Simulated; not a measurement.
# Os4Th2, a composed functional: a self-consistent calculation at fixed positions

Program: an electronic-structure code (development build), plane waves with its own PAW datasets. The cell is strained, with displaced atoms. It was generated, and needn't be a real material.

## Input

Lengths are in Å, energies in eV and positions fractional. Keys for the starting density, mixing and convergence are left out.

```yaml
crystal:
  lattice:
    - [0.136454, 3.906638, 3.80487]
    - [3.933248, -0.00478, 3.946105]
    - [3.957428, 4.072053, -0.02896]
  atoms:
    - { symbol: Os, position: [0.615925, 0.615578, 0.630159] }
    - { symbol: Os, position: [0.136647, 0.635053, 0.631419] }
    - { symbol: Os, position: [0.626931, 0.641219, 0.098748] }
    - { symbol: Os, position: [0.627907, 0.115628, 0.631505] }
    - { symbol: Th, position: [0.999706, 0.006004, 0.013784] }
    - { symbol: Th, position: [0.256185, 0.254268, 0.25365] }
kpoints:
  mp_grid: { grid: [3, 2, 2], shift: [0, 0, 0] }
magnetization:
  spin_polarized: false
scf:
  occupations: { method: fermi_dirac }
hamiltonian:
  pseudopotentials: { kind: paw }
  xc: { exchange: pbe, correlation: pbe, exx: { coeff: 0.258 } }
basis:
  ecutwfc: 420
```

## Result

The hybrid ran on the mesh above. Its free energy and density were then corrected to a 4×4×4 mesh, by adding the change that a PBE run showed between the two meshes.

- Free energy: -71998.1915 eV per cell, -11999.6986 eV per atom (its zero depends on the PAW datasets)
- Valence electrons: 88
- k-points at the start of the run: 8
- Spin: not polarised

Electrons near each atom are the smooth valence density's integral over a sphere (radii in Å: Os 1.40, Th 1.40). The spheres may overlap, only waves up to 11 Å⁻¹ are summed, and the values aren't ionic charges.

| Atom | Electrons |
|---|---|
| Os 1 | 14.89 |
| Os 2 | 14.89 |
| Os 3 | 14.89 |
| Os 4 | 14.88 |
| Th 5 | 8.57 |
| Th 6 | 8.57 |

Long-wave Fourier components of the smooth valence density, as its integral over the cell times exp(-iG·r), in electrons:

| h k l | d, Å | Re | Im |
|---|---|---|---|
| 0 0 1 | 4.604 | -8.33 | 12.4 |
| 0 1 0 | 4.570 | -9.14 | 11.6 |
| 1 1 1 | 4.564 | -11.6 | -9.42 |
| 1 0 0 | 4.355 | -11.5 | 9.58 |
| 1 0 1 | 3.986 | -0.88 | -0.35 |
| 1 1 0 | 3.886 | 1.11 | 0.17 |
| 0 1 1 | 3.873 | -1.81 | -0.35 |
| 0 1 -1 | 2.846 | 6.79 | 2.19 |
| 1 1 2 | 2.838 | 6.39 | -5.60 |
| 1 2 1 | 2.786 | 5.98 | -5.03 |
| 2 1 1 | 2.723 | 6.10 | 0.28 |
| 1 -1 0 | 2.722 | 5.83 | 1.51 |
| 1 0 -1 | 2.703 | 5.83 | 2.86 |
| 1 0 2 | 2.443 | 10.3 | 13.5 |

This state isn't known to be the ground state.
